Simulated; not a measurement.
# Cl8Tl4, PBE: a self-consistent calculation at fixed positions

Program: an electronic-structure code (development build), plane waves with its own PAW datasets. The cell is a known structure type with other elements put in, then strained and with its atoms displaced. It was generated, and needn't be a real material.

## Input

Lengths are in Å, energies in eV and positions fractional. Keys for the starting density, mixing and convergence are left out.

```yaml
crystal:
  lattice:
    - [8.002903, 0.166569, -0.095207]
    - [0.196793, 9.379183, -0.311477]
    - [-0.054121, -0.149869, 4.360598]
  atoms:
    - { symbol: Cl, position: [0.015574, 0.84601, 0.22742] }
    - { symbol: Cl, position: [0.979168, 0.150255, 0.749258] }
    - { symbol: Cl, position: [0.51927, 0.659989, 0.2392] }
    - { symbol: Cl, position: [0.479191, 0.341934, 0.753988] }
    - { symbol: Cl, position: [0.638489, 0.087195, 0.230597] }
    - { symbol: Cl, position: [0.343458, 0.93477, 0.788553] }
    - { symbol: Cl, position: [0.136343, 0.418369, 0.264954] }
    - { symbol: Cl, position: [0.872212, 0.578961, 0.769721] }
    - { symbol: Tl, position: [0.241484, 0.064028, 0.262467] }
    - { symbol: Tl, position: [0.769959, 0.925521, 0.763167] }
    - { symbol: Tl, position: [0.730639, 0.403639, 0.210088] }
    - { symbol: Tl, position: [0.25891, 0.572285, 0.719114] }
kpoints:
  mp_grid: { grid: [3, 2, 4], shift: [0.5, 0.5, 0.5] }
magnetization:
  spin_polarized: false
scf:
  occupations: { method: fermi_dirac }
  lower_state_search: "off"
hamiltonian:
  pseudopotentials: { kind: paw }
  xc: pbe
basis:
  ecutwfc: 420
```

## Result

- Free energy: -54419.2444 eV per cell, -4534.9370 eV per atom (its zero depends on the PAW datasets)
- Energy extrapolated to zero smearing: -54419.0650 eV per cell
- Valence electrons: 108
- k-points at the start of the run: 12
- Spin: not polarised

Electrons near each atom are the smooth valence density's integral over a sphere (radii in Å: Cl 1.28, Tl 1.40). The spheres may overlap, only waves up to 11 Å⁻¹ are summed, and the values aren't ionic charges.

| Atom | Electrons |
|---|---|
| Cl 1 | 6.13 |
| Cl 2 | 6.12 |
| Cl 3 | 6.10 |
| Cl 4 | 6.14 |
| Cl 5 | 6.13 |
| Cl 6 | 6.18 |
| Cl 7 | 6.14 |
| Cl 8 | 6.09 |
| Tl 9 | 11.11 |
| Tl 10 | 11.09 |
| Tl 11 | 11.06 |
| Tl 12 | 11.07 |

Long-wave Fourier components of the smooth valence density, as its integral over the cell times exp(-iG·r), in electrons:

| h k l | d, Å | Re | Im |
|---|---|---|---|
| 0 1 0 | 9.357 | 1.63 | -1.60 |
| 1 0 0 | 7.996 | 1.02 | -0.58 |
| 1 1 0 | 6.204 | 5.01 | 1.85 |
| 1 -1 0 | 5.961 | 1.59 | -1.46 |
| 0 2 0 | 4.679 | 25.3 | 1.43 |
| 0 0 1 | 4.352 | 3.69 | 0.05 |
| 1 2 0 | 4.112 | -13.0 | -3.77 |
| 0 1 -1 | 4.051 | 10.4 | 0.74 |
| 2 0 0 | 3.998 | -19.2 | 0.25 |
| 1 -2 0 | 3.969 | 15.4 | -4.77 |
| 1 0 -1 | 3.859 | -1.05 | 3.46 |
| 0 1 1 | 3.849 | -7.61 | -0.64 |
| 1 0 1 | 3.788 | -0.59 | 6.99 |
| 2 1 0 | 3.732 | -9.42 | 2.53 |

This state isn't known to be the ground state.
